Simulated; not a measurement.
# LaO6Ba2Ru, r2SCAN: a self-consistent calculation at fixed positions

Program: an electronic-structure code (development build), plane waves with its own PAW datasets. The cell matches entry 1534851 of the Crystallography Open Database, at 1.025 times its volume per atom. It carries a charge of -2 e.

## Input

Lengths are in Å, energies in eV and positions fractional. Keys for the starting density, mixing and convergence are left out.

```yaml
crystal:
  lattice:
    - [3.013399, 3.064809, 4.30363]
    - [3.016595, -3.043798, 4.30363]
    - [6.079569, 0.0, 0.0]
  atoms:
    - { symbol: La, position: [0.5, 0.5, 0.0] }
    - { symbol: O, position: [0.207, 0.749, 0.296] }
    - { symbol: O, position: [0.793, 0.251, 0.704] }
    - { symbol: O, position: [0.803, 0.247, 0.236] }
    - { symbol: O, position: [0.197, 0.753, 0.764] }
    - { symbol: Ba, position: [0.752, 0.74, 0.258] }
    - { symbol: Ba, position: [0.248, 0.26, 0.742] }
    - { symbol: Ru, position: [0.0, 0.0, 0.5] }
    - { symbol: O, position: [0.262, 0.188, 0.278] }
    - { symbol: O, position: [0.738, 0.812, 0.722] }
kpoints:
  mp_grid: { grid: [4, 4, 4], shift: [0.0, 0.5, 0.0] }
magnetization:
  spin_polarized: false
scf:
  occupations: { method: fermi_dirac, width: 0.0336 }
  lower_state_search: "off"
hamiltonian:
  pseudopotentials: { kind: paw }
  xc: r2scan
total_charge: -2
basis:
  ecutwfc: 500
```

## Result

- Free energy: -27483.2516 eV per cell, -2748.3252 eV per atom (its zero depends on the PAW datasets)
- Energy extrapolated to zero smearing: -27483.2383 eV per cell
- Valence electrons: 85
- k-points at the start of the run: 32
- Spin: not polarised

Electrons near each atom are the smooth valence density's integral over a sphere (radii in Å: La 1.40, O 0.95, Ba 1.40, Ru 1.40). The spheres may overlap, only waves up to 11 Å⁻¹ are summed, and the values aren't ionic charges.

| Atom | Electrons |
|---|---|
| La 1 | 8.56 |
| O 2 | 5.75 |
| O 3 | 5.75 |
| O 4 | 5.74 |
| O 5 | 5.74 |
| Ba 6 | 7.42 |
| Ba 7 | 7.42 |
| Ru 8 | 16.10 |
| O 9 | 5.75 |
| O 10 | 5.75 |

Long-wave Fourier components of the smooth valence density, as the integral over the cell of the density times exp(-iG·r), in electrons:

| h k l | d, Å | Re | Im |
|---|---|---|---|
| 1 0 0 | 4.987 | 11.6 | 0.00 |
| 0 0 1 | 4.979 | -10.4 | 0.00 |
| 0 1 0 | 4.976 | 9.20 | 0.00 |
| 1 1 1 | 4.952 | -9.79 | 0.00 |
| 0 1 1 | 4.310 | -18.4 | 0.00 |
| 1 0 1 | 4.308 | -18.2 | 0.00 |
| 1 1 0 | 4.304 | 17.8 | 0.00 |
| 1 0 -1 | 3.054 | -12.3 | 0.00 |
| 1 -1 0 | 3.054 | 11.5 | 0.00 |
| 0 1 -1 | 3.048 | -12.7 | 0.00 |
| 2 1 1 | 3.041 | -12.7 | 0.00 |
| 1 1 2 | 3.040 | 12.1 | 0.00 |
| 1 2 1 | 3.037 | -12.6 | 0.00 |
| 1 -1 -1 | 2.606 | -1.90 | 0.00 |

This state isn't known to be the ground state.
